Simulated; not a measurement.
# Zr2S2Si2, a composed functional: a self-consistent calculation at fixed positions

Program: an electronic-structure code (development build), plane waves with its own PAW datasets. The cell is a known structure type with other elements put in, at an estimated volume. It was generated, and needn't be a real material.

## Input

Lengths are in Å, energies in eV and positions fractional. Keys for the starting density, mixing and convergence are left out.

```yaml
crystal:
  lattice:
    - [3.440946, 0.0, 0.0]
    - [0.0, 3.440946, 0.0]
    - [0.0, 0.0, 8.848518]
  atoms:
    - { symbol: Zr, position: [0.25, 0.25, 0.7238] }
    - { symbol: Zr, position: [0.75, 0.75, 0.2762] }
    - { symbol: S, position: [0.25, 0.25, 0.1399] }
    - { symbol: S, position: [0.75, 0.75, 0.8601] }
    - { symbol: Si, position: [0.75, 0.25, 0.5] }
    - { symbol: Si, position: [0.25, 0.75, 0.5] }
kpoints:
  mp_grid: { grid: [5, 5, 2], shift: [0.0, 0.0, 0.0] }
magnetization:
  spin_polarized: false
scf:
  occupations: { method: fermi_dirac }
  lower_state_search: "off"
hamiltonian:
  pseudopotentials: { kind: paw }
  xc: { exchange: r2scan, correlation: pbesol }
total_charge: -1
basis:
  ecutwfc: 500
```

## Result

- Free energy: -11499.1830 eV per cell, -1916.5305 eV per atom (its zero depends on the PAW datasets)
- Energy extrapolated to zero smearing: -11499.1621 eV per cell
- Valence electrons: 45
- k-points at the start of the run: 12
- Spin: not polarised

Electrons near each atom are the smooth valence density's integral over a sphere (radii in Å: Zr 1.40, S 1.32, Si 1.40). The spheres may overlap, only waves up to 11 Å⁻¹ are summed, and the values aren't ionic charges.

| Atom | Electrons |
|---|---|
| Zr 1 | 10.31 |
| Zr 2 | 10.31 |
| S 3 | 5.52 |
| S 4 | 5.52 |
| Si 5 | 4.17 |
| Si 6 | 4.17 |

Long-wave Fourier components of the smooth valence density, as its integral over the cell times exp(-iG·r), in electrons:

| h k l | d, Å | Re | Im |
|---|---|---|---|
| 0 0 1 | 8.848 | -3.58 | 0.00 |
| 0 0 2 | 4.424 | -12.7 | 0.00 |
| 0 1 1 | 3.207 | 8.00 | 0.00 |
| 0 1 -1 | 3.207 | -8.00 | 0.00 |
| 1 0 1 | 3.207 | 8.00 | 0.00 |
| 1 0 -1 | 3.207 | -8.00 | 0.00 |
| 0 0 3 | 2.950 | -0.88 | 0.00 |
| 0 1 2 | 2.716 | -7.98 | 0.00 |
| 0 1 -2 | 2.716 | 7.98 | 0.00 |
| 1 0 2 | 2.716 | -7.98 | 0.00 |
| 1 0 -2 | 2.716 | 7.98 | 0.00 |
| 1 1 0 | 2.433 | -11.1 | 0.00 |
| 1 -1 0 | 2.433 | 11.1 | 0.00 |
| 1 1 1 | 2.346 | -1.35 | 0.00 |

This state isn't known to be the ground state.
